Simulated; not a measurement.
# As2Te2Zr2, r2SCAN: a self-consistent calculation at fixed positions

Program: an electronic-structure code (development build), plane waves with its own PAW datasets. The cell is a known structure type with other elements put in, at an estimated volume. It was generated, and needn't be a real material.

## Input

Lengths are in Å, energies in eV and positions fractional. Keys for the starting density, mixing and convergence are left out.

```yaml
crystal:
  lattice:
    - [0.0, 3.970897, 0.0]
    - [3.970897, 0.0, 0.0]
    - [1.985448, 1.985448, -8.262335]
  atoms:
    - { symbol: As, position: [0.5, 0.0, 0.0] }
    - { symbol: As, position: [0.0, 0.5, 0.0] }
    - { symbol: Te, position: [0.3122, 0.3122, 0.3756] }
    - { symbol: Te, position: [0.6878, 0.6878, 0.6244] }
    - { symbol: Zr, position: [0.1199, 0.1199, 0.7602] }
    - { symbol: Zr, position: [0.8801, 0.8801, 0.2398] }
kpoints:
  mp_grid: { grid: [5, 5, 2], shift: [0.5, 0.5, 0.5] }
magnetization:
  spin_polarized: false
scf:
  occupations: { method: fermi_dirac, width: 0.052 }
  lower_state_search: "off"
hamiltonian:
  pseudopotentials: { kind: paw }
  xc: r2scan
basis:
  ecutwfc: 500
```

## Result

- Free energy: -32113.8160 eV per cell, -5352.3027 eV per atom (its zero depends on the PAW datasets)
- Energy extrapolated to zero smearing: -32113.8028 eV per cell
- Valence electrons: 86
- k-points at the start of the run: 15
- Spin: not polarised

Electrons near each atom are the smooth valence density's integral over a sphere (radii in Å: As 1.40, Te 1.40, Zr 1.40). The spheres may overlap, only waves up to 11 Å⁻¹ are summed, and the values aren't ionic charges.

| Atom | Electrons |
|---|---|
| As 1 | 14.22 |
| As 2 | 14.22 |
| Te 3 | 14.27 |
| Te 4 | 14.27 |
| Zr 5 | 9.97 |
| Zr 6 | 9.97 |

Long-wave Fourier components of the smooth valence density, as its integral over the cell times exp(-iG·r), in electrons:

| h k l | d, Å | Re | Im |
|---|---|---|---|
| 0 0 1 | 8.262 | 8.65 | 0.00 |
| 0 0 2 | 4.131 | 8.34 | 0.00 |
| 0 1 0 | 3.861 | 2.31 | 0.00 |
| 0 1 1 | 3.861 | 2.31 | 0.00 |
| 1 0 0 | 3.861 | 2.31 | 0.00 |
| 1 0 1 | 3.861 | 2.31 | 0.00 |
| 0 1 2 | 3.221 | 10.4 | 0.00 |
| 0 1 -1 | 3.221 | 10.4 | 0.00 |
| 1 0 2 | 3.221 | 10.4 | 0.00 |
| 1 0 -1 | 3.221 | 10.4 | 0.00 |
| 1 1 1 | 2.808 | 9.20 | 0.00 |
| 1 -1 0 | 2.808 | 9.20 | 0.00 |
| 0 0 3 | 2.754 | 29.0 | 0.00 |
| 1 1 0 | 2.659 | -29.8 | 0.00 |

This state isn't known to be the ground state.
